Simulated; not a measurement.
# Pt4Ge2Zr3, r2SCAN: a self-consistent calculation at fixed positions

Program: an electronic-structure code (development build), plane waves with its own PAW datasets. The cell is a known structure type with other elements put in, at an estimated volume. It was generated, and needn't be a real material.

## Input

Lengths are in Å, energies in eV and positions fractional. Keys for the starting density, mixing and convergence are left out.

```yaml
crystal:
  lattice:
    - [3.261406, 5.648916, 0.0]
    - [-3.261406, 5.648916, 0.0]
    - [0.0, 0.0, 4.074198]
  atoms:
    - { symbol: Pt, position: [0.0, 0.0, 0.5] }
    - { symbol: Pt, position: [0.249, 0.751, 0.0] }
    - { symbol: Pt, position: [0.751, 0.0, 0.0] }
    - { symbol: Pt, position: [0.0, 0.249, 0.0] }
    - { symbol: Ge, position: [0.3333, 0.3334, 0.0] }
    - { symbol: Ge, position: [0.6667, 0.6666, 0.0] }
    - { symbol: Zr, position: [0.58, 0.42, 0.5] }
    - { symbol: Zr, position: [0.42, 0.0, 0.5] }
    - { symbol: Zr, position: [0.0, 0.58, 0.5] }
kpoints:
  mp_grid: { grid: [3, 3, 5], shift: [0.0, 0.0, 0.5] }
magnetization:
  spin_polarized: false
scf:
  occupations: { method: fermi_dirac, width: 0.0251 }
  lower_state_search: "off"
hamiltonian:
  pseudopotentials: { kind: paw }
  xc: r2scan
basis:
  ecutwfc: 500
```

## Result

- Free energy: -71346.5241 eV per cell, -7927.3916 eV per atom (its zero depends on the PAW datasets)
- Energy extrapolated to zero smearing: -71346.5216 eV per cell
- Valence electrons: 136
- k-points at the start of the run: 12
- Spin: not polarised

Electrons near each atom are the smooth valence density's integral over a sphere (radii in Å: Pt 1.40, Ge 1.40, Zr 1.40). The spheres may overlap, only waves up to 11 Å⁻¹ are summed, and the values aren't ionic charges.

| Atom | Electrons |
|---|---|
| Pt 1 | 17.50 |
| Pt 2 | 17.29 |
| Pt 3 | 17.29 |
| Pt 4 | 17.29 |
| Ge 5 | 13.57 |
| Ge 6 | 13.57 |
| Zr 7 | 9.99 |
| Zr 8 | 9.99 |
| Zr 9 | 9.99 |

Long-wave Fourier components of the smooth valence density, as its integral over the cell times exp(-iG·r), in electrons:

| h k l | d, Å | Re | Im |
|---|---|---|---|
| 0 1 0 | 5.649 | 11.6 | 0.00 |
| 1 0 0 | 5.649 | 11.6 | 0.00 |
| 1 1 0 | 5.649 | 11.6 | 0.00 |
| 0 0 1 | 4.074 | 25.8 | 0.00 |
| 0 1 1 | 3.304 | -5.22 | 0.00 |
| 0 1 -1 | 3.304 | -5.22 | 0.00 |
| 1 0 1 | 3.304 | -5.20 | 0.00 |
| 1 0 -1 | 3.304 | -5.20 | 0.00 |
| 1 1 1 | 3.304 | -5.20 | 0.00 |
| 1 1 -1 | 3.304 | -5.20 | 0.00 |
| 1 2 0 | 3.261 | 12.6 | 11.7 |
| 1 -1 0 | 3.261 | 12.6 | 11.7 |
| 2 1 0 | 3.261 | 12.6 | -11.7 |
| 0 2 0 | 2.825 | 1.79 | 0.00 |

This state isn't known to be the ground state.
